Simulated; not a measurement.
# SNd, PBE: a self-consistent calculation at fixed positions

Program: an electronic-structure code (development build), plane waves with its own PAW datasets. The cell is a known structure type with other elements put in, then strained and with its atoms displaced. It was generated, and needn't be a real material.

## Input

Lengths are in Å, energies in eV and positions fractional. Keys for the starting density, mixing and convergence are left out.

```yaml
crystal:
  lattice:
    - [0.018085, 2.838548, 2.81155]
    - [2.799764, 0.000418, 2.829218]
    - [2.803414, 2.859865, -0.003232]
  atoms:
    - { symbol: S, position: [0.518217, 0.559225, 0.422628] }
    - { symbol: Nd, position: [0.082383, 0.962278, 0.93988] }
kpoints:
  mp_grid: { grid: [6, 6, 6], shift: [0.5, 0.5, 0.0] }
magnetization:
  spin_polarized: false
scf:
  occupations: { method: fermi_dirac }
  lower_state_search: "off"
hamiltonian:
  pseudopotentials: { kind: paw }
  xc: pbe
basis:
  ecutwfc: 420
```

## Result

- Free energy: -8235.4677 eV per cell, -4117.7338 eV per atom (its zero depends on the PAW datasets)
- Energy extrapolated to zero smearing: -8235.1985 eV per cell
- Valence electrons: 20
- k-points at the start of the run: 108
- Spin: not polarised

Electrons near each atom are the smooth valence density's integral over a sphere (radii in Å: S 1.32, Nd 1.40). The spheres may overlap, only waves up to 11 Å⁻¹ are summed, and the values aren't ionic charges.

| Atom | Electrons |
|---|---|
| S 1 | 5.53 |
| Nd 2 | 11.67 |

Long-wave Fourier components of the smooth valence density, as its integral over the cell times exp(-iG·r), in electrons:

| h k l | d, Å | Re | Im |
|---|---|---|---|
| 0 0 1 | 3.268 | 4.06 | 1.25 |
| 1 1 1 | 3.263 | 4.17 | 0.71 |
| 0 1 0 | 3.262 | 4.23 | 2.85 |
| 1 0 0 | 3.235 | 3.25 | -3.24 |
| 1 0 1 | 2.849 | 8.32 | 0.03 |
| 1 1 0 | 2.822 | 7.91 | -2.79 |
| 0 1 1 | 2.792 | 7.16 | 3.68 |
| 0 1 -1 | 2.012 | 3.73 | -1.10 |
| 1 1 2 | 2.002 | 3.52 | 1.81 |
| 2 1 1 | 1.998 | 3.68 | -1.37 |
| 1 2 1 | 1.990 | 3.68 | 0.72 |
| 1 -1 0 | 1.986 | 3.02 | -1.90 |
| 1 0 -1 | 1.980 | 2.56 | -2.83 |
| 1 0 2 | 1.720 | 1.77 | 0.29 |

This state isn't known to be the ground state.
